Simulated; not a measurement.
# Y3Ga3Mg3, r2SCAN: a self-consistent calculation at fixed positions

Program: an electronic-structure code (development build), plane waves with its own PAW datasets. The cell is strained, with displaced atoms. It was generated, and needn't be a real material.

## Input

Lengths are in Å, energies in eV and positions fractional. Keys for the starting density, mixing and convergence are left out.

```yaml
crystal:
  lattice:
    - [3.692631, 6.573626, -0.035942]
    - [-3.658399, 6.553862, -0.122366]
    - [0.052558, -0.055584, 4.455107]
  atoms:
    - { symbol: "Y", position: [0.568183, 0.421658, 0.4873] }
    - { symbol: "Y", position: [0.430243, 0.977035, 0.520686] }
    - { symbol: "Y", position: [0.992192, 0.561058, 0.512923] }
    - { symbol: Ga, position: [0.336024, 0.330205, 0.977673] }
    - { symbol: Ga, position: [0.6429, 0.672692, 0.01996] }
    - { symbol: Ga, position: [0.000153, 0.006307, 0.490678] }
    - { symbol: Mg, position: [0.258554, 0.750918, 0.008333] }
    - { symbol: Mg, position: [0.760701, 0.988093, 0.986036] }
    - { symbol: Mg, position: [0.010782, 0.256134, 0.996488] }
kpoints:
  mp_grid: { grid: [3, 3, 4], shift: [0.0, 0.5, 0.0] }
magnetization:
  spin_polarized: false
scf:
  occupations: { method: fermi_dirac, width: 0.0504 }
  lower_state_search: "off"
hamiltonian:
  pseudopotentials: { kind: paw }
  xc: r2scan
basis:
  ecutwfc: 500
```

## Result

- Free energy: -28733.8308 eV per cell, -3192.6479 eV per atom (its zero depends on the PAW datasets)
- Energy extrapolated to zero smearing: -28733.8215 eV per cell
- Valence electrons: 102
- k-points at the start of the run: 19
- Spin: not polarised

Electrons near each atom are the smooth valence density's integral over a sphere (radii in Å: Y 1.40, Ga 1.40, Mg 1.40). The spheres may overlap, only waves up to 11 Å⁻¹ are summed, and the values aren't ionic charges.

| Atom | Electrons |
|---|---|
| Y 1 | 8.79 |
| Y 2 | 8.79 |
| Y 3 | 8.76 |
| Ga 4 | 12.10 |
| Ga 5 | 12.16 |
| Ga 6 | 12.01 |
| Mg 7 | 8.99 |
| Mg 8 | 8.87 |
| Mg 9 | 8.94 |

Long-wave Fourier components of the smooth valence density, as the integral over the cell of the density times exp(-iG·r), in electrons:

| h k l | d, Å | Re | Im |
|---|---|---|---|
| 1 1 0 | 6.562 | 2.03 | -3.06 |
| 1 0 0 | 6.428 | 0.07 | -1.19 |
| 0 1 0 | 6.397 | 1.89 | 0.72 |
| 0 0 1 | 4.453 | 13.3 | 0.99 |
| 2 1 0 | 3.769 | 11.5 | -3.15 |
| 1 2 0 | 3.750 | 17.4 | 4.81 |
| 1 1 -1 | 3.728 | -4.79 | 3.40 |
| 0 1 -1 | 3.712 | -9.36 | 0.02 |
| 1 0 1 | 3.675 | -6.86 | -1.61 |
| 1 -1 0 | 3.675 | 15.8 | 8.06 |
| 1 0 -1 | 3.646 | -10.2 | -1.47 |
| 1 1 1 | 3.643 | -10.0 | -2.49 |
| 0 1 1 | 3.600 | -4.65 | 1.55 |
| 2 2 0 | 3.281 | 3.38 | 0.95 |

This state isn't known to be the ground state.
